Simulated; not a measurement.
# Th2N2Sb, r2SCAN: a self-consistent calculation at fixed positions

Program: an electronic-structure code (development build), plane waves with its own PAW datasets. The cell is a known structure type with other elements put in, at an estimated volume. It was generated, and needn't be a real material.

## Input

Lengths are in Å, energies in eV and positions fractional. Keys for the starting density, mixing and convergence are left out.

```yaml
crystal:
  lattice:
    - [0.0, 4.090165, 0.0]
    - [4.090165, 0.0, 0.0]
    - [2.045082, 2.045082, -6.472338]
  atoms:
    - { symbol: Th, position: [0.344, 0.344, 0.312] }
    - { symbol: Th, position: [0.656, 0.656, 0.688] }
    - { symbol: "N", position: [0.75, 0.25, 0.5] }
    - { symbol: "N", position: [0.25, 0.75, 0.5] }
    - { symbol: Sb, position: [0.0, 0.0, 0.0] }
kpoints:
  mp_grid: { grid: [5, 5, 3], shift: [0.5, 0.5, 0.5] }
magnetization:
  spin_polarized: false
scf:
  occupations: { method: fermi_dirac }
  lower_state_search: "off"
hamiltonian:
  pseudopotentials: { kind: paw }
  xc: r2scan
basis:
  ecutwfc: 500
```

## Result

- Free energy: -33766.1894 eV per cell, -6753.2379 eV per atom (its zero depends on the PAW datasets)
- Energy extrapolated to zero smearing: -33766.1253 eV per cell
- Valence electrons: 49
- k-points at the start of the run: 24
- Spin: not polarised

Electrons near each atom are the smooth valence density's integral over a sphere (radii in Å: Th 1.40, N 1.02, Sb 1.40). The spheres may overlap, only waves up to 11 Å⁻¹ are summed, and the values aren't ionic charges.

| Atom | Electrons |
|---|---|
| Th 1 | 8.63 |
| Th 2 | 8.63 |
| N 3 | 4.97 |
| N 4 | 4.97 |
| Sb 5 | 13.17 |

Long-wave Fourier components of the smooth valence density, as its integral over the cell times exp(-iG·r), in electrons:

| h k l | d, Å | Re | Im |
|---|---|---|---|
| 0 0 1 | 6.472 | -3.28 | 0.00 |
| 0 1 0 | 3.900 | 4.31 | 0.00 |
| 0 1 1 | 3.900 | 4.31 | 0.00 |
| 1 0 0 | 3.900 | 4.31 | 0.00 |
| 1 0 1 | 3.900 | 4.31 | 0.00 |
| 0 0 2 | 3.236 | 10.6 | 0.00 |
| 0 1 -1 | 2.969 | 16.2 | 0.00 |
| 1 0 -1 | 2.969 | 16.2 | 0.00 |
| 0 1 2 | 2.969 | 16.2 | 0.00 |
| 1 0 2 | 2.969 | 16.2 | 0.00 |
| 1 1 1 | 2.892 | 8.82 | 0.00 |
| 1 -1 0 | 2.892 | 8.82 | 0.00 |
| 1 1 0 | 2.640 | 12.0 | 0.00 |
| 1 1 2 | 2.640 | 12.0 | 0.00 |

This state isn't known to be the ground state.
